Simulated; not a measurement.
# Gd3Pd7P4, a composed functional: a self-consistent calculation at fixed positions

Program: an electronic-structure code (development build), plane waves with its own PAW datasets. The cell is disordered. It was generated, and needn't be a real material.

## Input

Lengths are in Å, energies in eV and positions fractional. Keys for the starting density, mixing and convergence are left out.

```yaml
crystal:
  lattice:
    - [6.754074, 0.368983, -0.104891]
    - [-0.675762, 6.385498, -0.245993]
    - [0.904215, -0.568411, 5.929696]
  atoms:
    - { symbol: Gd, position: [0.30553, 0.356213, 0.246908] }
    - { symbol: Gd, position: [0.33552, 0.902063, 0.421843] }
    - { symbol: Gd, position: [0.402594, 0.625638, 0.826399] }
    - { symbol: Pd, position: [0.876276, 0.410642, 0.374059] }
    - { symbol: Pd, position: [0.675405, 0.105415, 0.188058] }
    - { symbol: Pd, position: [0.95022, 0.814887, 0.259176] }
    - { symbol: Pd, position: [0.798703, 0.798324, 0.888146] }
    - { symbol: Pd, position: [0.164519, 0.002788, 0.919996] }
    - { symbol: Pd, position: [0.992108, 0.485048, 0.959714] }
    - { symbol: Pd, position: [0.718916, 0.011165, 0.584623] }
    - { symbol: P, position: [0.648154, 0.601367, 0.216621] }
    - { symbol: P, position: [0.0795, 0.61972, 0.60831] }
    - { symbol: P, position: [0.700502, 0.351855, 0.797047] }
    - { symbol: P, position: [0.189581, 0.26383, 0.672462] }
kpoints:
  mp_grid: { grid: [3, 3, 3], shift: [0.0, 0.0, 0.5] }
magnetization:
  spin_polarized: false
scf:
  occupations: { method: fermi_dirac }
  lower_state_search: standard
hamiltonian:
  pseudopotentials: { kind: paw }
  xc: { exchange: r2scan, correlation: pbesol }
basis:
  ecutwfc: 500
```

## Result

- Free energy: -80058.2007 eV per cell, -5718.4429 eV per atom (its zero depends on the PAW datasets)
- Energy extrapolated to zero smearing: -80057.9850 eV per cell
- Valence electrons: 200
- k-points at the start of the run: 14
- Spin: not polarised

Electrons near each atom are the smooth valence density's integral over a sphere (radii in Å: Gd 1.40, Pd 1.40, P 1.39). The spheres may overlap, only waves up to 11 Å⁻¹ are summed, and the values aren't ionic charges.

| Atom | Electrons |
|---|---|
| Gd 1 | 15.98 |
| Gd 2 | 16.00 |
| Gd 3 | 16.02 |
| Pd 4 | 17.53 |
| Pd 5 | 17.36 |
| Pd 6 | 17.52 |
| Pd 7 | 17.54 |
| Pd 8 | 17.35 |
| Pd 9 | 17.72 |
| Pd 10 | 17.41 |
| P 11 | 4.72 |
| P 12 | 4.93 |
| P 13 | 4.56 |
| P 14 | 4.80 |

Long-wave Fourier components of the smooth valence density, as its integral over the cell times exp(-iG·r), in electrons:

| h k l | d, Å | Re | Im |
|---|---|---|---|
| 1 0 0 | 6.705 | 21.4 | 13.5 |
| 0 1 0 | 6.353 | 9.99 | 14.5 |
| 0 0 1 | 5.914 | 12.8 | -15.1 |
| 1 0 1 | 4.735 | 19.1 | -8.89 |
| 1 -1 0 | 4.686 | -10.4 | 3.78 |
| 0 1 -1 | 4.672 | 7.11 | 8.60 |
| 1 1 0 | 4.540 | -13.9 | 16.5 |
| 1 0 -1 | 4.186 | 8.02 | 0.67 |
| 1 -1 1 | 4.071 | 6.48 | 4.18 |
| 0 1 1 | 4.051 | -28.5 | 7.59 |
| 1 1 -1 | 3.633 | -18.3 | -3.41 |
| 1 1 1 | 3.571 | 10.6 | 9.98 |
| 1 -1 -1 | 3.373 | 36.9 | -16.8 |
| 2 0 0 | 3.352 | -25.7 | 23.7 |

This state isn't known to be the ground state.
